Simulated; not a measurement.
# Yb4Ge8Li4, a composed functional: a self-consistent calculation at fixed positions

Program: an electronic-structure code (development build), plane waves with its own PAW datasets. The cell is strained, with displaced atoms. It was generated, and needn't be a real material.

## Input

Lengths are in Å, energies in eV and positions fractional. Keys for the starting density, mixing and convergence are left out.

```yaml
crystal:
  lattice:
    - [7.70651, 0.011087, -0.014985]
    - [0.005422, 3.77539, 0.012237]
    - [-0.019864, 0.033171, 10.265974]
  atoms:
    - { symbol: Yb, position: [0.135777, 0.274368, 0.357691] }
    - { symbol: Yb, position: [0.35481, 0.76027, 0.868685] }
    - { symbol: Yb, position: [0.612018, 0.223841, 0.136413] }
    - { symbol: Yb, position: [0.846029, 0.782345, 0.634733] }
    - { symbol: Ge, position: [0.151326, 0.25212, 0.696923] }
    - { symbol: Ge, position: [0.355301, 0.746881, 0.174146] }
    - { symbol: Ge, position: [0.668395, 0.268807, 0.812949] }
    - { symbol: Ge, position: [0.862512, 0.748748, 0.330197] }
    - { symbol: Ge, position: [0.231233, 0.198903, 0.077432] }
    - { symbol: Ge, position: [0.297967, 0.750259, 0.567714] }
    - { symbol: Ge, position: [0.733095, 0.23277, 0.431831] }
    - { symbol: Ge, position: [0.779022, 0.747552, 0.933192] }
    - { symbol: Li, position: [0.487375, 0.231461, 0.599997] }
    - { symbol: Li, position: [0.019111, 0.745625, 0.121917] }
    - { symbol: Li, position: [0.000331, 0.246225, 0.894182] }
    - { symbol: Li, position: [0.497338, 0.737536, 0.408931] }
kpoints:
  mp_grid: { grid: [3, 5, 2], shift: [0.5, 0.0, 0.0] }
magnetization:
  spin_polarized: false
scf:
  occupations: { method: fermi_dirac, width: 0.0253 }
  lower_state_search: standard
hamiltonian:
  pseudopotentials: { kind: paw }
  xc: { exchange: r2scan, correlation: pbe }
basis:
  ecutwfc: 500
```

## Result

- Free energy: -90462.1339 eV per cell, -5653.8834 eV per atom (its zero depends on the PAW datasets)
- Energy extrapolated to zero smearing: -90462.1194 eV per cell
- Valence electrons: 220
- k-points at the start of the run: 16
- Spin: not polarised

Electrons near each atom are the smooth valence density's integral over a sphere (radii in Å: Yb 1.40, Ge 1.40, Li 1.40). The spheres may overlap, only waves up to 11 Å⁻¹ are summed, and the values aren't ionic charges.

| Atom | Electrons |
|---|---|
| Yb 1 | 22.06 |
| Yb 2 | 22.06 |
| Yb 3 | 22.08 |
| Yb 4 | 22.06 |
| Ge 5 | 13.10 |
| Ge 6 | 13.44 |
| Ge 7 | 13.20 |
| Ge 8 | 13.27 |
| Ge 9 | 13.44 |
| Ge 10 | 13.14 |
| Ge 11 | 13.28 |
| Ge 12 | 13.18 |
| Li 13 | 3.10 |
| Li 14 | 3.02 |
| Li 15 | 3.05 |
| Li 16 | 3.06 |

Long-wave Fourier components of the smooth valence density, as its integral over the cell times exp(-iG·r), in electrons:

| h k l | d, Å | Re | Im |
|---|---|---|---|
| 0 0 1 | 10.266 | 0.75 | -0.71 |
| 1 0 0 | 7.706 | -3.06 | -1.49 |
| 1 0 -1 | 6.175 | -28.2 | -6.53 |
| 1 0 1 | 6.152 | -37.4 | -5.11 |
| 0 0 2 | 5.133 | -9.78 | 0.13 |
| 1 0 -2 | 4.280 | 0.60 | -7.61 |
| 1 0 2 | 4.264 | -8.84 | 13.2 |
| 2 0 0 | 3.853 | -56.6 | 5.51 |
| 0 1 0 | 3.775 | 7.98 | 0.73 |
| 2 0 -1 | 3.612 | 25.6 | 8.48 |
| 2 0 1 | 3.603 | -21.2 | -14.9 |
| 0 1 1 | 3.551 | -24.2 | 0.34 |
| 0 1 -1 | 3.536 | 30.7 | -0.98 |
| 0 0 3 | 3.422 | -2.06 | -4.13 |

This state isn't known to be the ground state.
